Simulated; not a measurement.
# SHfNa3, a composed functional: a self-consistent calculation at fixed positions

Program: an electronic-structure code (development build), plane waves with its own PAW datasets. The cell is a known structure type with other elements put in, then strained and with its atoms displaced. It was generated, and needn't be a real material.

## Input

Lengths are in Å, energies in eV and positions fractional. Keys for the starting density, mixing and convergence are left out.

```yaml
crystal:
  lattice:
    - [4.746196, -0.047685, 0.028926]
    - [-0.047685, 4.677532, -0.0402]
    - [0.028926, -0.0402, 4.428612]
  atoms:
    - { symbol: S, position: [0.98117, 0.036167, 0.031334] }
    - { symbol: Hf, position: [0.515074, 0.469705, 0.473219] }
    - { symbol: Na, position: [0.455055, 0.018293, 0.996509] }
    - { symbol: Na, position: [0.030871, 0.495037, 0.028524] }
    - { symbol: Na, position: [0.975946, 0.027609, 0.492276] }
kpoints:
  mp_grid: { grid: [2, 2, 2], shift: [0, 0, 0] }
magnetization:
  spin_polarized: false
scf:
  occupations: { method: fermi_dirac }
hamiltonian:
  pseudopotentials: { kind: paw }
  xc:
    exchange: hjs_pbesol
    correlation: pbesol
    exx: { coeff: 0.325, omega: 0.166 }
basis:
  ecutwfc: 420
```

## Result

The hybrid ran on the mesh above. Its free energy and density were then corrected to a 4×4×4 mesh, by adding the change that a PBEsol run showed between the two meshes.

- Free energy: -20967.2756 eV per cell, -4193.4551 eV per atom (its zero depends on the PAW datasets)
- Valence electrons: 59
- k-points at the start of the run: 8
- Spin: not polarised

Electrons near each atom are the smooth valence density's integral over a sphere (radii in Å: S 1.32, Hf 1.40, Na 1.40). The spheres may overlap, only waves up to 11 Å⁻¹ are summed, and the values aren't ionic charges.

| Atom | Electrons |
|---|---|
| S 1 | 5.61 |
| Hf 2 | 23.62 |
| Na 3 | 8.75 |
| Na 4 | 8.84 |
| Na 5 | 9.03 |

Long-wave Fourier components of the smooth valence density, as its integral over the cell times exp(-iG·r), in electrons:

| h k l | d, Å | Re | Im |
|---|---|---|---|
| 1 0 0 | 4.745 | -9.15 | 0.01 |
| 0 1 0 | 4.676 | -9.13 | -7.47 |
| 0 0 1 | 4.428 | -8.91 | -5.88 |
| 1 -1 0 | 3.365 | 14.2 | -2.94 |
| 1 1 0 | 3.298 | 14.6 | 1.21 |
| 1 0 1 | 3.257 | 14.2 | -4.86 |
| 0 1 -1 | 3.244 | 14.5 | -0.52 |
| 1 0 -1 | 3.218 | 13.6 | -6.28 |
| 0 1 1 | 3.188 | 12.7 | 6.22 |
| 1 -1 1 | 2.707 | -31.2 | -0.15 |
| 1 -1 -1 | 2.652 | -30.5 | 4.32 |
| 1 1 -1 | 2.650 | -32.3 | 0.75 |
| 1 1 1 | 2.640 | -31.5 | -3.99 |
| 2 0 0 | 2.373 | 32.2 | 0.33 |

This state isn't known to be the ground state.
